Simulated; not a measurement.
# CuNd, PBE: a self-consistent calculation at fixed positions

Program: an electronic-structure code (development build), plane waves with its own PAW datasets. The cell is a known structure type with other elements put in, at an estimated volume. It was generated, and needn't be a real material.

## Input

Lengths are in Å, energies in eV and positions fractional. Keys for the starting density, mixing and convergence are left out.

```yaml
crystal:
  lattice:
    - [3.531462, 0.0, 0.0]
    - [0.0, 3.531462, 0.0]
    - [0.0, 0.0, 3.573345]
  atoms:
    - { symbol: Cu, position: [0.0, 0.0, 0.0] }
    - { symbol: Nd, position: [0.5, 0.5, 0.5] }
kpoints:
  mp_grid: { grid: [5, 5, 5], shift: [0.5, 0.5, 0.0] }
magnetization:
  spin_polarized: false
scf:
  occupations: { method: fermi_dirac }
  lower_state_search: "off"
hamiltonian:
  pseudopotentials: { kind: paw }
  xc: pbe
basis:
  ecutwfc: 420
```

## Result

- Free energy: -13954.8757 eV per cell, -6977.4378 eV per atom (its zero depends on the PAW datasets)
- Energy extrapolated to zero smearing: -13954.5842 eV per cell
- Valence electrons: 33
- k-points at the start of the run: 18
- Spin: not polarised

Electrons near each atom are the smooth valence density's integral over a sphere (radii in Å: Cu 1.40, Nd 1.40). The spheres may overlap, only waves up to 11 Å⁻¹ are summed, and the values aren't ionic charges.

| Atom | Electrons |
|---|---|
| Cu 1 | 18.48 |
| Nd 2 | 11.64 |

Long-wave Fourier components of the smooth valence density, as the integral over the cell of the density times exp(-iG·r), in electrons:

| h k l | d, Å | Re | Im |
|---|---|---|---|
| 0 0 1 | 3.573 | 7.74 | 0.00 |
| 0 1 0 | 3.531 | 7.76 | 0.00 |
| 1 0 0 | 3.531 | 7.76 | 0.00 |
| 0 1 1 | 2.512 | 18.3 | 0.00 |
| 0 1 -1 | 2.512 | 18.3 | 0.00 |
| 1 0 1 | 2.512 | 18.3 | 0.00 |
| 1 0 -1 | 2.512 | 18.3 | 0.00 |
| 1 1 0 | 2.497 | 18.2 | 0.00 |
| 1 -1 0 | 2.497 | 18.2 | 0.00 |
| 1 1 1 | 2.047 | 8.04 | 0.00 |
| 1 1 -1 | 2.047 | 8.04 | 0.00 |
| 1 -1 1 | 2.047 | 8.04 | 0.00 |
| 1 -1 -1 | 2.047 | 8.04 | 0.00 |
| 0 0 2 | 1.787 | 12.5 | 0.00 |

This state isn't known to be the ground state. Spin polarisation was switched off, and a magnetic state may lie much lower.
